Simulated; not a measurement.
# Gd2Ir4, PBE: a self-consistent calculation at fixed positions

Program: an electronic-structure code (development build), plane waves with its own PAW datasets. The cell matches entry 2310173 of the Crystallography Open Database, at 1.036 times its volume per atom.

## Input

Lengths are in Å, energies in eV and positions fractional. Keys for the starting density, mixing and convergence are left out.

```yaml
crystal:
  lattice:
    - [0.0, 3.819169, 3.819169]
    - [3.819169, 0.0, 3.819169]
    - [3.819169, 3.819169, 0.0]
  atoms:
    - { symbol: Gd, position: [0.0, 0.0, 0.0] }
    - { symbol: Gd, position: [0.25, 0.25, 0.25] }
    - { symbol: Ir, position: [0.625, 0.625, 0.625] }
    - { symbol: Ir, position: [0.125, 0.625, 0.625] }
    - { symbol: Ir, position: [0.625, 0.625, 0.125] }
    - { symbol: Ir, position: [0.625, 0.125, 0.625] }
kpoints:
  mp_grid: { grid: [4, 4, 4], shift: [0.0, 0.0, 0.0] }
magnetization:
  spin_polarized: false
scf:
  occupations: { method: fermi_dirac }
  lower_state_search: "off"
hamiltonian:
  pseudopotentials: { kind: paw }
  xc: pbe
basis:
  ecutwfc: 420
```

## Result

- Free energy: -66396.1727 eV per cell, -11066.0288 eV per atom (its zero depends on the PAW datasets)
- Energy extrapolated to zero smearing: -66395.3633 eV per cell
- Valence electrons: 104
- k-points at the start of the run: 8
- Spin: not polarised

Electrons near each atom are the smooth valence density's integral over a sphere (radii in Å: Gd 1.40, Ir 1.40). The spheres may overlap, only waves up to 11 Å⁻¹ are summed, and the values aren't ionic charges.

| Atom | Electrons |
|---|---|
| Gd 1 | 15.92 |
| Gd 2 | 15.92 |
| Ir 3 | 16.04 |
| Ir 4 | 16.04 |
| Ir 5 | 16.04 |
| Ir 6 | 16.04 |

Long-wave Fourier components of the smooth valence density, as its integral over the cell times exp(-iG·r), in electrons:

| h k l | d, Å | Re | Im |
|---|---|---|---|
| 0 0 1 | 4.410 | -4.94 | 4.94 |
| 0 1 0 | 4.410 | -4.94 | 4.94 |
| 1 0 0 | 4.410 | -4.94 | 4.94 |
| 1 1 1 | 4.410 | -4.94 | -4.94 |
| 1 1 2 | 2.701 | 18.9 | 0.00 |
| 1 2 1 | 2.701 | 18.9 | 0.00 |
| 1 -1 0 | 2.701 | 18.9 | 0.00 |
| 2 1 1 | 2.701 | 18.9 | 0.00 |
| 0 1 -1 | 2.701 | 18.9 | 0.00 |
| 1 0 -1 | 2.701 | 18.9 | 0.00 |
| 0 2 1 | 2.303 | 18.2 | 18.2 |
| 1 2 0 | 2.303 | 18.2 | 18.2 |
| 1 2 2 | 2.303 | 18.2 | -18.2 |
| 1 -1 1 | 2.303 | 18.2 | -18.2 |

This state isn't known to be the ground state.
